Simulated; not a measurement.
# GaTiCo2, a composed functional: a self-consistent calculation at fixed positions

Program: an electronic-structure code (development build), plane waves with its own PAW datasets. The cell is strained, with displaced atoms. It was generated, and needn't be a real material.

## Input

Lengths are in Å, energies in eV and positions fractional. Keys for the starting density, mixing and convergence are left out.

```yaml
crystal:
  lattice:
    - [-0.005667, 2.947917, 2.902217]
    - [2.909081, 0.003037, 2.893513]
    - [2.932153, 2.962286, -0.020035]
  atoms:
    - { symbol: Ga, position: [0.965588, 0.999967, 0.978513] }
    - { symbol: Ti, position: [0.496098, 0.505785, 0.466749], spin: 1.0 }
    - { symbol: Co, position: [0.163424, 0.240752, 0.28654], spin: 3.0 }
    - { symbol: Co, position: [0.686962, 0.802041, 0.743168], spin: 3.0 }
kpoints:
  mp_grid: { grid: [5, 5, 5], shift: [0, 0, 0] }
magnetization:
  spin_polarized: true
scf:
  occupations: { method: fermi_dirac }
hamiltonian:
  pseudopotentials: { kind: paw }
  xc:
    exchange: pbe
    correlation: pbe
    exx: { coeff: 0.481, omega: 0.124 }
basis:
  ecutwfc: 420
```

## Result

- Free energy: -16530.4031 eV per cell, -4132.6008 eV per atom (its zero depends on the PAW datasets)
- Energy extrapolated to zero smearing: -16530.3959 eV per cell
- Valence electrons: 59
- k-points at the start of the run: 63
- Spin: collinear
- Total spin moment of the cell: about 2.9 μB

Electrons near each atom are the smooth valence density's integral over a sphere (radii in Å: Ga 1.40, Ti 1.40, Co 1.39). The spheres may overlap, only waves up to 11 Å⁻¹ are summed, and the values aren't ionic charges. The spin moments are the program's own, from other spheres that don't overlap.

| Atom | Electrons | Spin moment, μB |
|---|---|---|
| Ga 1 | 12.59 | 0.01 |
| Ti 2 | 11.24 | -0.59 |
| Co 3 | 17.02 | 1.90 |
| Co 4 | 17.01 | 1.91 |

Long-wave Fourier components of the smooth valence density, as the integral over the cell of the density times exp(-iG·r), in electrons:

| h k l | d, Å | Re | Im |
|---|---|---|---|
| 0 0 1 | 3.403 | -1.78 | -0.01 |
| 1 0 0 | 3.381 | 3.35 | 2.84 |
| 1 1 1 | 3.372 | -2.05 | 0.96 |
| 0 1 0 | 3.368 | 6.91 | -0.41 |
| 1 0 1 | 2.954 | -7.81 | -4.45 |
| 0 1 1 | 2.923 | -8.37 | 8.12 |
| 1 1 0 | 2.908 | -6.82 | -6.09 |
| 1 1 2 | 2.084 | 30.6 | 8.27 |
| 0 1 -1 | 2.076 | 30.5 | -2.91 |
| 1 0 -1 | 2.072 | 28.3 | 9.99 |
| 1 -1 0 | 2.072 | 28.0 | 13.0 |
| 2 1 1 | 2.068 | 25.4 | 17.5 |
| 1 2 1 | 2.051 | 29.9 | 5.22 |
| 1 0 2 | 1.783 | 5.21 | 2.24 |

This state isn't known to be the ground state.
